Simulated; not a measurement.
# FeO3Bi, r2SCAN: a self-consistent calculation at fixed positions

Program: an electronic-structure code (development build), plane waves with its own PAW datasets. The cell is a known structure type with other elements put in, at an estimated volume. It was generated, and needn't be a real material.

## Input

Lengths are in Å, energies in eV and positions fractional. Keys for the starting density, mixing and convergence are left out.

```yaml
crystal:
  lattice:
    - [3.9950742, 0.0, 0.0]
    - [0.0, 3.9950742, 0.0]
    - [0.0, 0.0, 3.9950742]
  atoms:
    - { symbol: Fe, position: [0.0, 0.0, 0.0], spin: 5.0 }
    - { symbol: O, position: [0.5, 0.0, 0.0] }
    - { symbol: O, position: [0.0, 0.5, 0.0] }
    - { symbol: O, position: [0.0, 0.0, 0.5] }
    - { symbol: Bi, position: [0.5, 0.5, 0.5] }
kpoints:
  mp_grid: { grid: [5, 5, 5], shift: [0.0, 0.0, 0.0] }
magnetization:
  spin_polarized: true
scf:
  occupations: { method: gaussian, width: 0.0634 }
hamiltonian:
  pseudopotentials: { kind: paw }
  xc: r2scan
basis:
  ecutwfc: 500
```

## Result

- Free energy: -18600.6881 eV per cell, -3720.1376 eV per atom (its zero depends on the PAW datasets)
- Energy extrapolated to zero smearing: -18600.6866 eV per cell
- Valence electrons: 49
- k-points at the start of the run: 10
- Spin: collinear
- Total spin moment of the cell: about 4.3 μB

Electrons near each atom are the smooth valence density's integral over a sphere (radii in Å: Fe 1.40, O 0.95, Bi 1.40). The spheres may overlap, only waves up to 11 Å⁻¹ are summed, and the values aren't ionic charges. The spin moments are the program's own, from other spheres that don't overlap.

| Atom | Electrons | Spin moment, μB |
|---|---|---|
| Fe 1 | 15.95 | 3.60 |
| O 2 | 5.64 | 0.15 |
| O 3 | 5.64 | 0.15 |
| O 4 | 5.64 | 0.15 |
| Bi 5 | 12.30 | -0.02 |

Long-wave Fourier components of the smooth valence density, as the integral over the cell of the density times exp(-iG·r), in electrons:

| h k l | d, Å | Re | Im |
|---|---|---|---|
| 0 0 1 | 3.995 | 8.03 | 0.00 |
| 0 1 0 | 3.995 | 8.03 | 0.00 |
| 1 0 0 | 3.995 | 8.03 | 0.00 |
| 0 1 1 | 2.825 | 13.8 | 0.00 |
| 0 1 -1 | 2.825 | 13.8 | 0.00 |
| 1 0 1 | 2.825 | 13.8 | 0.00 |
| 1 0 -1 | 2.825 | 13.8 | 0.00 |
| 1 1 0 | 2.825 | 13.8 | 0.00 |
| 1 -1 0 | 2.825 | 13.8 | 0.00 |
| 1 1 1 | 2.307 | -7.02 | 0.00 |
| 1 1 -1 | 2.307 | -7.02 | 0.00 |
| 1 -1 1 | 2.307 | -7.02 | 0.00 |
| 1 -1 -1 | 2.307 | -7.02 | 0.00 |
| 0 0 2 | 1.998 | 21.8 | 0.00 |

This state isn't known to be the ground state.
